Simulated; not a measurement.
# Cs4, PBE: a self-consistent calculation at fixed positions

Program: an electronic-structure code (development build), plane waves with its own PAW datasets. The cell is a slab in vacuum. It was generated, and needn't be a real material.

## Input

Lengths are in Å, energies in eV and positions fractional. Keys for the starting density, mixing and convergence are left out.

```yaml
crystal:
  lattice:
    - [4.828865, 0.0, 0.0]
    - [2.682393, 3.810917, 0.0]
    - [0.0, 0.0, 26.265395]
  atoms:
    - { symbol: Cs, position: [0.868329, 0.772474, 0.074401] }
    - { symbol: Cs, position: [0.586661, 0.475229, 0.224385] }
    - { symbol: Cs, position: [0.221331, 0.1353, 0.377662] }
    - { symbol: Cs, position: [0.889337, 0.81516, 0.527116] }
kpoints:
  mp_grid: { grid: [5, 5, 1], shift: [0.5, 0.0, 0.0] }
magnetization:
  spin_polarized: false
scf:
  occupations: { method: fermi_dirac }
  lower_state_search: "off"
hamiltonian:
  pseudopotentials: { kind: paw }
  xc: pbe
basis:
  ecutwfc: 420
```

## Result

- Free energy: -22682.1793 eV per cell, -5670.5448 eV per atom (its zero depends on the PAW datasets)
- Energy extrapolated to zero smearing: -22682.0829 eV per cell
- Valence electrons: 36
- k-points at the start of the run: 13
- Spin: not polarised

Electrons near each atom are the smooth valence density's integral over a sphere (radii in Å: Cs 1.40). The spheres may overlap, only waves up to 11 Å⁻¹ are summed, and the values aren't ionic charges.

| Atom | Electrons |
|---|---|
| Cs 1 | 6.67 |
| Cs 2 | 6.67 |
| Cs 3 | 6.67 |
| Cs 4 | 6.67 |

Long-wave Fourier components of the smooth valence density, as its integral over the cell times exp(-iG·r), in electrons:

| h k l | d, Å | Re | Im |
|---|---|---|---|
| 0 0 1 | 26.265 | -5.76 | -17.4 |
| 0 0 2 | 13.133 | 5.18 | -3.80 |
| 0 0 3 | 8.755 | -3.89 | -2.75 |
| 0 0 4 | 6.566 | 1.94 | -6.26 |
| 0 0 5 | 5.253 | 0.64 | -0.09 |
| 0 0 6 | 4.378 | -5.54 | -15.2 |
| 1 1 0 | 4.207 | -2.93 | 2.71 |
| 1 1 1 | 4.154 | -2.06 | 0.02 |
| 1 1 -1 | 4.154 | 4.98 | 2.36 |
| 1 1 2 | 4.007 | 0.30 | 6.36 |
| 1 1 -2 | 4.007 | -14.4 | 9.21 |
| 1 0 0 | 3.949 | 3.45 | 4.10 |
| 1 0 1 | 3.905 | -1.64 | 6.07 |
| 1 0 -1 | 3.905 | -2.07 | 1.20 |

This state isn't known to be the ground state.
